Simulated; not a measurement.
# BAs, PBE: a self-consistent calculation at fixed positions

Program: an electronic-structure code (development build), plane waves with its own PAW datasets. The cell matches entry 9008833 of the Crystallography Open Database, at 1.019 times its volume per atom.

## Input

Lengths are in Å, energies in eV and positions fractional. Keys for the starting density, mixing and convergence are left out.

```yaml
crystal:
  lattice:
    - [0.0, 2.40348685, 2.40348685]
    - [2.40348685, 0.0, 2.40348685]
    - [2.40348685, 2.40348685, 0.0]
  atoms:
    - { symbol: B, position: [0.0, 0.0, 0.0] }
    - { symbol: As, position: [0.25, 0.25, 0.25] }
kpoints:
  mp_grid: { grid: [6, 6, 6], shift: [0.0, 0.0, 0.0] }
magnetization:
  spin_polarized: false
scf:
  occupations: { method: fermi_dirac, width: 0.0741 }
  lower_state_search: "off"
hamiltonian:
  pseudopotentials: { kind: paw }
  xc: pbe
basis:
  ecutwfc: 420
```

## Result

- Free energy: -5012.0863 eV per cell, -2506.0432 eV per atom (its zero depends on the PAW datasets)
- Energy extrapolated to zero smearing: -5012.0863 eV per cell
- Valence electrons: 18
- k-points at the start of the run: 16
- Spin: not polarised

Electrons near each atom are the smooth valence density's integral over a sphere (radii in Å: B 1.15, As 1.40). The spheres may overlap, only waves up to 11 Å⁻¹ are summed, and the values aren't ionic charges.

| Atom | Electrons |
|---|---|
| B 1 | 3.04 |
| As 2 | 14.55 |

Long-wave Fourier components of the smooth valence density, as its integral over the cell times exp(-iG·r), in electrons:

| h k l | d, Å | Re | Im |
|---|---|---|---|
| 0 0 1 | 2.775 | 1.28 | -9.55 |
| 0 1 0 | 2.775 | 1.28 | -9.55 |
| 1 0 0 | 2.775 | 1.28 | -9.55 |
| 1 1 1 | 2.775 | 1.28 | 9.55 |
| 0 1 1 | 2.404 | -7.63 | 0.00 |
| 1 0 1 | 2.404 | -7.63 | 0.00 |
| 1 1 0 | 2.404 | -7.63 | 0.00 |
| 0 1 -1 | 1.700 | 6.15 | 0.00 |
| 1 0 -1 | 1.700 | 6.15 | 0.00 |
| 1 1 2 | 1.700 | 6.15 | 0.00 |
| 1 2 1 | 1.700 | 6.15 | 0.00 |
| 1 -1 0 | 1.700 | 6.15 | 0.00 |
| 2 1 1 | 1.700 | 6.15 | 0.00 |
| 0 1 2 | 1.449 | -0.04 | 4.79 |

This state isn't known to be the ground state.
